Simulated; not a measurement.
# F6TiRb2K, PBE: a self-consistent calculation at fixed positions

Program: an electronic-structure code (development build), plane waves with its own PAW datasets. The cell is strained, with displaced atoms. It was generated, and needn't be a real material.

## Input

Lengths are in Å, energies in eV and positions fractional. Keys for the starting density, mixing and convergence are left out.

```yaml
crystal:
  lattice:
    - [-0.106135, 4.363658, 4.335205]
    - [4.337381, -0.053428, 4.282499]
    - [4.350111, 4.323682, -0.066158]
  atoms:
    - { symbol: F, position: [0.784422, 0.206979, 0.233335] }
    - { symbol: F, position: [0.221457, 0.771169, 0.220094] }
    - { symbol: F, position: [0.200457, 0.783109, 0.789599] }
    - { symbol: F, position: [0.770055, 0.233642, 0.764289] }
    - { symbol: F, position: [0.237886, 0.231716, 0.774678] }
    - { symbol: F, position: [0.781038, 0.765826, 0.233459] }
    - { symbol: Ti, position: [0.013519, 0.006343, 0.97153] }
    - { symbol: Rb, position: [0.263592, 0.237949, 0.249992] }
    - { symbol: Rb, position: [0.760682, 0.74934, 0.750209] }
    - { symbol: K, position: [0.501494, 0.501531, 0.500619] }
kpoints:
  mp_grid: { grid: [4, 4, 4], shift: [0.5, 0.5, 0.5] }
magnetization:
  spin_polarized: false
scf:
  occupations: { method: fermi_dirac }
  lower_state_search: "off"
hamiltonian:
  pseudopotentials: { kind: paw }
  xc: pbe
basis:
  ecutwfc: 420
```

## Result

- Free energy: -15435.2577 eV per cell, -1543.5258 eV per atom (its zero depends on the PAW datasets)
- Energy extrapolated to zero smearing: -15435.1276 eV per cell
- Valence electrons: 81
- k-points at the start of the run: 32
- Spin: not polarised

Electrons near each atom are the smooth valence density's integral over a sphere (radii in Å: F 0.96, Ti 1.40, Rb 1.40, K 1.40). The spheres may overlap, only waves up to 11 Å⁻¹ are summed, and the values aren't ionic charges.

| Atom | Electrons |
|---|---|
| F 1 | 6.71 |
| F 2 | 6.72 |
| F 3 | 6.78 |
| F 4 | 6.73 |
| F 5 | 6.74 |
| F 6 | 6.72 |
| Ti 7 | 11.88 |
| Rb 8 | 7.45 |
| Rb 9 | 7.45 |
| K 10 | 8.04 |

Long-wave Fourier components of the smooth valence density, as the integral over the cell of the density times exp(-iG·r), in electrons:

| h k l | d, Å | Re | Im |
|---|---|---|---|
| 1 0 0 | 5.121 | 9.55 | -0.54 |
| 0 0 1 | 5.060 | 8.15 | 1.47 |
| 0 1 0 | 5.040 | 8.99 | -0.22 |
| 1 1 1 | 4.959 | 7.81 | 0.66 |
| 0 1 1 | 4.395 | 17.5 | 1.36 |
| 1 0 1 | 4.370 | 16.9 | -0.65 |
| 1 1 0 | 4.341 | 16.6 | 0.98 |
| 1 -1 0 | 3.132 | 12.0 | -2.72 |
| 1 0 -1 | 3.131 | 11.5 | -3.74 |
| 0 1 -1 | 3.085 | 10.4 | 0.21 |
| 2 1 1 | 3.074 | 10.9 | -0.21 |
| 1 1 2 | 3.066 | 10.9 | -0.40 |
| 1 2 1 | 3.047 | 11.0 | 0.83 |
| 1 -1 -1 | 2.681 | -1.27 | -2.23 |

This state isn't known to be the ground state.
